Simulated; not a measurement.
# Fe3Ga, a composed functional: a self-consistent calculation at fixed positions

Program: an electronic-structure code (development build), plane waves with its own PAW datasets. The cell matches entry 1525358 of the Crystallography Open Database, at 1.044 times its volume per atom.

## Input

Lengths are in Å, energies in eV and positions fractional. Keys for the starting density, mixing and convergence are left out.

```yaml
crystal:
  lattice:
    - [3.73242321, 0.0, 0.0]
    - [0.0, 3.73242321, 0.0]
    - [0.0, 0.0, 3.73242321]
  atoms:
    - { symbol: Fe, position: [0.0, 0.5, 0.5], spin: 4.0 }
    - { symbol: Fe, position: [0.5, 0.0, 0.5], spin: 4.0 }
    - { symbol: Fe, position: [0.5, 0.5, 0.0], spin: 4.0 }
    - { symbol: Ga, position: [0.0, 0.0, 0.0] }
kpoints:
  mp_grid: { grid: [3, 3, 3], shift: [0, 0, 0] }
magnetization:
  spin_polarized: true
scf:
  occupations: { method: cold, width: 0.2103 }
hamiltonian:
  pseudopotentials: { kind: paw }
  xc: { preset: r2scan0, exx: 0.055 }
basis:
  ecutwfc: 500
```

## Result

The hybrid ran on the mesh above. Its free energy and density were then corrected to a 5×5×5 mesh, by adding the change that an r2SCAN run showed between the two meshes.

- Free energy: -17246.5733 eV per cell, -4311.6433 eV per atom (its zero depends on the PAW datasets)
- Valence electrons: 61
- Spin: collinear
- Total spin moment of the cell: about 7.3 μB

Electrons near each atom are the smooth valence density's integral over a sphere (radii in Å: Fe 1.40, Ga 1.40). The spheres may overlap, only waves up to 11 Å⁻¹ are summed, and the values aren't ionic charges. The spin moments are the program's own, from other spheres that don't overlap.

| Atom | Electrons | Spin moment, μB |
|---|---|---|
| Fe 1 | 15.64 | 3.14 |
| Fe 2 | 15.65 | 3.14 |
| Fe 3 | 15.65 | 3.14 |
| Ga 4 | 12.39 | -0.12 |

Long-wave Fourier components of the smooth valence density, as its integral over the cell times exp(-iG·r), in electrons:

| h k l | d, Å | Re | Im |
|---|---|---|---|
| 0 0 1 | 3.732 | -2.65 | 0.00 |
| 0 1 0 | 3.732 | -2.65 | 0.00 |
| 1 0 0 | 3.732 | -2.65 | 0.00 |
| 0 1 1 | 2.639 | -2.06 | 0.00 |
| 0 1 -1 | 2.639 | -2.04 | 0.00 |
| 1 0 1 | 2.639 | -2.06 | 0.00 |
| 1 0 -1 | 2.639 | -2.04 | 0.00 |
| 1 1 0 | 2.639 | -2.04 | 0.00 |
| 1 -1 0 | 2.639 | -2.06 | 0.00 |
| 1 1 1 | 2.155 | 34.2 | 0.00 |
| 1 1 -1 | 2.155 | 34.2 | 0.00 |
| 1 -1 1 | 2.155 | 34.2 | 0.00 |
| 1 -1 -1 | 2.155 | 34.2 | 0.00 |
| 0 0 2 | 1.866 | 29.9 | 0.00 |

This state isn't known to be the ground state.
